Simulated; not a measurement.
# Tl3, r2SCAN: a self-consistent calculation at fixed positions

Program: an electronic-structure code (development build), plane waves with its own PAW datasets. The cell is a crystal's, with a point defect. It was generated, and needn't be a real material.

## Input

Lengths are in Å, energies in eV and positions fractional. Keys for the starting density, mixing and convergence are left out.

```yaml
crystal:
  lattice:
    - [4.76576, -0.007692, 0.004014]
    - [-0.007692, 4.754216, 0.011113]
    - [0.004014, 0.011113, 4.752478]
  atoms:
    - { symbol: Tl, position: [0.034651, 0.493879, 0.516357] }
    - { symbol: Tl, position: [0.523419, 0.080404, 0.512138] }
    - { symbol: Tl, position: [0.560366, 0.543681, 0.996191] }
kpoints:
  mp_grid: { grid: [4, 4, 4], shift: [0.5, 0.5, 0.5] }
magnetization:
  spin_polarized: false
scf:
  occupations: { method: cold, width: 0.2814 }
  lower_state_search: "off"
hamiltonian:
  pseudopotentials: { kind: paw }
  xc: r2scan
basis:
  ecutwfc: 500
```

## Result

- Free energy: -34375.1818 eV per cell, -11458.3939 eV per atom (its zero depends on the PAW datasets)
- Energy extrapolated to zero smearing: -34375.1816 eV per cell
- Valence electrons: 39
- k-points at the start of the run: 32
- Spin: not polarised

Electrons near each atom are the smooth valence density's integral over a sphere (radii in Å: Tl 1.40). The spheres may overlap, only waves up to 11 Å⁻¹ are summed, and the values aren't ionic charges.

| Atom | Electrons |
|---|---|
| Tl 1 | 11.25 |
| Tl 2 | 11.25 |
| Tl 3 | 11.23 |

Long-wave Fourier components of the smooth valence density, as its integral over the cell times exp(-iG·r), in electrons:

| h k l | d, Å | Re | Im |
|---|---|---|---|
| 1 0 0 | 4.766 | -9.26 | 2.96 |
| 0 1 0 | 4.754 | -10.7 | -2.46 |
| 0 0 1 | 4.752 | -9.73 | 1.99 |
| 1 -1 0 | 3.371 | -7.01 | -1.56 |
| 0 1 1 | 3.369 | -6.20 | 5.67 |
| 1 0 1 | 3.368 | -7.02 | 3.40 |
| 1 0 -1 | 3.362 | -7.04 | 3.36 |
| 1 1 0 | 3.360 | -7.58 | 1.36 |
| 0 1 -1 | 3.353 | -6.70 | 6.56 |
| 1 -1 -1 | 2.752 | 18.1 | 0.87 |
| 1 1 1 | 2.750 | 15.7 | -9.58 |
| 1 -1 1 | 2.747 | 18.1 | -0.97 |
| 1 1 -1 | 2.738 | 16.3 | -7.76 |
| 2 0 0 | 2.383 | 13.3 | -7.21 |

This state isn't known to be the ground state.
